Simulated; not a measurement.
# TlS2, PBE: a self-consistent calculation at fixed positions

Program: an electronic-structure code (development build), plane waves with its own PAW datasets. The cell is a crystal's, with a point defect. It was generated, and needn't be a real material.

## Input

Lengths are in Å, energies in eV and positions fractional. Keys for the starting density, mixing and convergence are left out.

```yaml
crystal:
  lattice:
    - [1.893002, 3.199063, 0.021621]
    - [-1.846985, 3.172495, 0.030747]
    - [-0.017049, 0.056488, 6.489042]
  atoms:
    - { symbol: Tl, position: [0.070047, 0.967476, 0.526188] }
    - { symbol: S, position: [0.338677, 0.347898, 0.256626] }
    - { symbol: S, position: [0.638074, 0.651413, 0.767239] }
kpoints:
  mp_grid: { grid: [6, 6, 3], shift: [0.5, 0.0, 0.0] }
magnetization:
  spin_polarized: false
scf:
  occupations: { method: fermi_dirac }
  lower_state_search: "off"
hamiltonian:
  pseudopotentials: { kind: paw }
  xc: pbe
basis:
  ecutwfc: 420
```

## Result

- Free energy: -13247.0085 eV per cell, -4415.6695 eV per atom (its zero depends on the PAW datasets)
- Energy extrapolated to zero smearing: -13246.9423 eV per cell
- Valence electrons: 25
- k-points at the start of the run: 54
- Spin: not polarised

Electrons near each atom are the smooth valence density's integral over a sphere (radii in Å: Tl 1.40, S 1.32). The spheres may overlap, only waves up to 11 Å⁻¹ are summed, and the values aren't ionic charges.

| Atom | Electrons |
|---|---|
| Tl 1 | 11.31 |
| S 2 | 5.04 |
| S 3 | 5.16 |

Long-wave Fourier components of the smooth valence density, as its integral over the cell times exp(-iG·r), in electrons:

| h k l | d, Å | Re | Im |
|---|---|---|---|
| 0 0 1 | 6.488 | -10.5 | 1.78 |
| 1 0 0 | 3.245 | 3.27 | -3.39 |
| 0 0 2 | 3.244 | 1.32 | -1.54 |
| 0 1 0 | 3.205 | 3.86 | 1.50 |
| 1 1 0 | 3.185 | 5.30 | -1.85 |
| 1 0 1 | 2.907 | -9.47 | 3.76 |
| 1 0 -1 | 2.898 | -2.56 | 2.39 |
| 0 1 1 | 2.889 | -10.6 | 0.02 |
| 1 1 1 | 2.879 | -1.56 | 2.57 |
| 0 1 -1 | 2.859 | -2.30 | -2.05 |
| 1 1 -1 | 2.840 | -10.8 | -0.20 |
| 1 0 2 | 2.299 | 5.03 | -3.58 |
| 0 1 2 | 2.295 | 6.31 | -0.84 |
| 1 1 2 | 2.292 | 5.02 | -2.66 |

This state isn't known to be the ground state.
